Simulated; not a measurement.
# CoO2H2, PBE: a self-consistent calculation at fixed positions

Program: an electronic-structure code (development build), plane waves with its own PAW datasets. The cell is strained, with displaced atoms. It was generated, and needn't be a real material.

## Input

Lengths are in Å, energies in eV and positions fractional. Keys for the starting density, mixing and convergence are left out.

```yaml
crystal:
  lattice:
    - [3.138039, 0.018908, 0.017295]
    - [-1.552645, 2.807898, 0.028748]
    - [0.025258, 0.063063, 4.670535]
  atoms:
    - { symbol: Co, position: [0.000581, 0.998594, 0.999363] }
    - { symbol: O, position: [0.333572, 0.664454, 0.223565] }
    - { symbol: O, position: [0.66007, 0.326895, 0.773892] }
    - { symbol: H, position: [0.331624, 0.667084, 0.42727] }
    - { symbol: H, position: [0.665359, 0.332961, 0.566788] }
kpoints:
  mp_grid: { grid: [6, 6, 4], shift: [0.0, 0.5, 0.5] }
magnetization:
  spin_polarized: false
scf:
  occupations: { method: fermi_dirac }
  lower_state_search: "off"
hamiltonian:
  pseudopotentials: { kind: paw }
  xc: pbe
basis:
  ecutwfc: 420
```

## Result

- Free energy: -6291.0489 eV per cell, -1258.2098 eV per atom (its zero depends on the PAW datasets)
- Energy extrapolated to zero smearing: -6290.9761 eV per cell
- Valence electrons: 31
- k-points at the start of the run: 72
- Spin: not polarised

Electrons near each atom are the smooth valence density's integral over a sphere (radii in Å: Co 1.39, O 0.95, H 0.66). The spheres may overlap, only waves up to 11 Å⁻¹ are summed, and the values aren't ionic charges.

| Atom | Electrons |
|---|---|
| Co 1 | 16.52 |
| O 2 | 5.82 |
| O 3 | 5.81 |
| H 4 | 1.10 |
| H 5 | 1.05 |

Long-wave Fourier components of the smooth valence density, as the integral over the cell of the density times exp(-iG·r), in electrons:

| h k l | d, Å | Re | Im |
|---|---|---|---|
| 0 0 1 | 4.669 | 15.1 | 0.05 |
| 0 1 0 | 2.816 | 7.50 | 0.00 |
| 1 0 0 | 2.755 | 7.19 | -0.14 |
| 1 -1 0 | 2.728 | 7.37 | -0.12 |
| 0 1 1 | 2.441 | 17.8 | 0.37 |
| 1 0 1 | 2.396 | 4.18 | -0.19 |
| 0 1 -1 | 2.384 | 4.09 | -0.08 |
| 1 -1 -1 | 2.359 | 4.09 | -0.08 |
| 1 -1 1 | 2.352 | 17.3 | -0.07 |
| 1 0 -1 | 2.350 | 17.1 | -0.02 |
| 0 0 2 | 2.334 | 4.27 | -0.01 |
| 0 1 2 | 1.821 | 12.0 | 0.29 |
| 1 0 2 | 1.801 | 10.2 | 0.09 |
| 1 -1 -2 | 1.777 | 9.91 | -0.21 |

This state isn't known to be the ground state. Spin polarisation was switched off, and a magnetic state may lie much lower.
